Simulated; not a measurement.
# Cl2Ag5S4P, PBE: a self-consistent calculation at fixed positions

Program: an electronic-structure code (development build), plane waves with its own PAW datasets. The cell is a slab in vacuum. It was generated, and needn't be a real material.

## Input

Lengths are in Å, energies in eV and positions fractional. Keys for the starting density, mixing and convergence are left out.

```yaml
crystal:
  lattice:
    - [6.253579, 0.0, 0.0]
    - [2.913561, -5.451993, 0.0]
    - [0.0, 0.0, 14.889963]
  atoms:
    - { symbol: Cl, position: [0.65281, 0.265627, 0.432027] }
    - { symbol: Cl, position: [0.330742, 0.927021, 0.431182] }
    - { symbol: Ag, position: [0.379349, 0.679818, 0.071928] }
    - { symbol: Ag, position: [0.615335, 0.048747, 0.294868] }
    - { symbol: Ag, position: [0.374272, 0.665478, 0.294243] }
    - { symbol: Ag, position: [0.622697, 0.067318, 0.069856] }
    - { symbol: S, position: [0.292847, 0.107355, 0.181662] }
    - { symbol: S, position: [0.705006, 0.400961, 0.180626] }
    - { symbol: Ag, position: [0.99323, 0.379236, 0.43175] }
    - { symbol: S, position: [0.001899, 0.649501, 0.066876] }
    - { symbol: S, position: [0.000314, 0.639609, 0.299088] }
    - { symbol: P, position: [0.999302, 0.44638, 0.182102] }
kpoints:
  mp_grid: { grid: [3, 4, 1], shift: [0.0, 0.5, 0.0] }
magnetization:
  spin_polarized: false
scf:
  occupations: { method: fermi_dirac }
  lower_state_search: "off"
hamiltonian:
  pseudopotentials: { kind: paw }
  xc: pbe
basis:
  ecutwfc: 420
```

## Result

- Free energy: -44477.1727 eV per cell, -3706.4311 eV per atom (its zero depends on the PAW datasets)
- Energy extrapolated to zero smearing: -44477.1673 eV per cell
- Valence electrons: 138
- k-points at the start of the run: 6
- Spin: not polarised

Electrons near each atom are the smooth valence density's integral over a sphere (radii in Å: Cl 1.28, Ag 1.40, S 1.32, P 1.39). The spheres may overlap, only waves up to 11 Å⁻¹ are summed, and the values aren't ionic charges.

| Atom | Electrons |
|---|---|
| Cl 1 | 6.19 |
| Cl 2 | 6.18 |
| Ag 3 | 17.94 |
| Ag 4 | 17.98 |
| Ag 5 | 18.01 |
| Ag 6 | 17.90 |
| S 7 | 5.48 |
| S 8 | 5.53 |
| Ag 9 | 17.90 |
| S 10 | 5.39 |
| S 11 | 5.46 |
| P 12 | 5.49 |

Long-wave Fourier components of the smooth valence density, as its integral over the cell times exp(-iG·r), in electrons:

| h k l | d, Å | Re | Im |
|---|---|---|---|
| 0 0 1 | 14.890 | 4.13 | -88.0 |
| 0 0 2 | 7.445 | 1.79 | 2.18 |
| 1 0 0 | 5.515 | -27.2 | -0.33 |
| 0 1 0 | 5.452 | -1.12 | 3.47 |
| 1 1 0 | 5.332 | 1.07 | 5.27 |
| 1 0 1 | 5.172 | -21.5 | 21.6 |
| 1 0 -1 | 5.172 | -20.0 | -21.6 |
| 0 1 1 | 5.120 | 14.0 | 16.8 |
| 0 1 -1 | 5.120 | 3.41 | 17.6 |
| 1 1 1 | 5.020 | 15.4 | 16.6 |
| 1 1 -1 | 5.020 | 3.12 | 19.9 |
| 0 0 3 | 4.963 | 17.0 | -34.2 |
| 1 0 2 | 4.432 | 10.5 | 13.1 |
| 1 0 -2 | 4.432 | 10.5 | -10.6 |

This state isn't known to be the ground state.
